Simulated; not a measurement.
# MgSe, PBE: a self-consistent calculation at fixed positions

Program: an electronic-structure code (development build), plane waves with its own PAW datasets. The cell is a known structure type with other elements put in, at an estimated volume. It was generated, and needn't be a real material.

## Input

Lengths are in Å, energies in eV and positions fractional. Keys for the starting density, mixing and convergence are left out.

```yaml
crystal:
  lattice:
    - [0.0, 2.683914, 2.683914]
    - [2.683914, 0.0, 2.683914]
    - [2.683914, 2.683914, 0.0]
  atoms:
    - { symbol: Mg, position: [0.0, 0.0, 0.0] }
    - { symbol: Se, position: [0.5, 0.5, 0.5] }
kpoints:
  mp_grid: { grid: [6, 6, 6], shift: [0.0, 0.0, 0.0] }
magnetization:
  spin_polarized: false
scf:
  occupations: { method: fermi_dirac }
  lower_state_search: "off"
hamiltonian:
  pseudopotentials: { kind: paw }
  xc: pbe
basis:
  ecutwfc: 420
```

## Result

- Free energy: -7395.3079 eV per cell, -3697.6540 eV per atom (its zero depends on the PAW datasets)
- Energy extrapolated to zero smearing: -7395.3079 eV per cell
- Valence electrons: 26
- k-points at the start of the run: 16
- Spin: not polarised

Electrons near each atom are the smooth valence density's integral over a sphere (radii in Å: Mg 1.40, Se 1.40). The spheres may overlap, only waves up to 11 Å⁻¹ are summed, and the values aren't ionic charges.

| Atom | Electrons |
|---|---|
| Mg 1 | 9.03 |
| Se 2 | 15.29 |

Long-wave Fourier components of the smooth valence density, as its integral over the cell times exp(-iG·r), in electrons:

| h k l | d, Å | Re | Im |
|---|---|---|---|
| 0 0 1 | 3.099 | -4.04 | 0.00 |
| 0 1 0 | 3.099 | -4.04 | 0.00 |
| 1 0 0 | 3.099 | -4.04 | 0.00 |
| 1 1 1 | 3.099 | -4.04 | 0.00 |
| 0 1 1 | 2.684 | 16.8 | 0.00 |
| 1 0 1 | 2.684 | 16.8 | 0.00 |
| 1 1 0 | 2.684 | 16.8 | 0.00 |
| 0 1 -1 | 1.898 | 12.9 | 0.00 |
| 1 0 -1 | 1.898 | 12.9 | 0.00 |
| 1 1 2 | 1.898 | 12.9 | 0.00 |
| 1 2 1 | 1.898 | 12.9 | 0.00 |
| 1 -1 0 | 1.898 | 12.9 | 0.00 |
| 2 1 1 | 1.898 | 12.9 | 0.00 |
| 0 1 2 | 1.619 | -1.18 | 0.00 |

This state isn't known to be the ground state.
